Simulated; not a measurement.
# LaS2Rb, a composed functional: a self-consistent calculation at fixed positions

Program: an electronic-structure code (development build), plane waves with its own PAW datasets. The cell is a known structure type with other elements put in, at an estimated volume. It was generated, and needn't be a real material.

## Input

Lengths are in Å, energies in eV and positions fractional. Keys for the starting density, mixing and convergence are left out.

```yaml
crystal:
  lattice:
    - [2.065043, 3.576755, 0.0]
    - [-2.065043, 3.576755, 0.0]
    - [0.0, -2.384504, 7.790252]
  atoms:
    - { symbol: La, position: [0.5, 0.5, 0.5] }
    - { symbol: S, position: [0.2309, 0.2309, 0.6927] }
    - { symbol: S, position: [0.7691, 0.7691, 0.3073] }
    - { symbol: Rb, position: [0.0, 0.0, 0.0] }
kpoints:
  mp_grid: { grid: [5, 5, 3], shift: [0.0, 0.0, 0.5] }
magnetization:
  spin_polarized: false
scf:
  occupations: { method: fermi_dirac }
  lower_state_search: "off"
hamiltonian:
  pseudopotentials: { kind: paw }
  xc: { exchange: { slater: 0.48, rpw86: 0.52 }, correlation: pbesol }
basis:
  ecutwfc: 420
```

## Result

- Free energy: -11187.2118 eV per cell, -2796.8029 eV per atom (its zero depends on the PAW datasets)
- Energy extrapolated to zero smearing: -11187.2118 eV per cell
- Valence electrons: 32
- k-points at the start of the run: 24
- Spin: not polarised

Electrons near each atom are the smooth valence density's integral over a sphere (radii in Å: La 1.40, S 1.32, Rb 1.40). The spheres may overlap, only waves up to 11 Å⁻¹ are summed, and the values aren't ionic charges.

| Atom | Electrons |
|---|---|
| La 1 | 8.25 |
| S 2 | 5.38 |
| S 3 | 5.38 |
| Rb 4 | 7.46 |

Long-wave Fourier components of the smooth valence density, as its integral over the cell times exp(-iG·r), in electrons:

| h k l | d, Å | Re | Im |
|---|---|---|---|
| 0 0 1 | 7.790 | -5.27 | 0.00 |
| 0 0 2 | 3.895 | 5.39 | 0.00 |
| 1 0 0 | 3.536 | 0.77 | 0.00 |
| 0 1 0 | 3.536 | 0.77 | 0.00 |
| 1 1 -1 | 3.536 | 0.77 | 0.00 |
| 1 0 -1 | 3.420 | 3.36 | 0.00 |
| 0 1 -1 | 3.420 | 3.36 | 0.00 |
| 1 1 0 | 3.420 | 3.36 | 0.00 |
| 0 1 1 | 3.050 | 13.3 | 0.00 |
| 1 0 1 | 3.050 | 13.3 | 0.00 |
| 1 1 -2 | 3.050 | 13.3 | 0.00 |
| 0 1 -2 | 2.841 | 2.95 | 0.00 |
| 1 0 -2 | 2.841 | 2.95 | 0.00 |
| 1 1 1 | 2.841 | 2.95 | 0.00 |

This state isn't known to be the ground state.
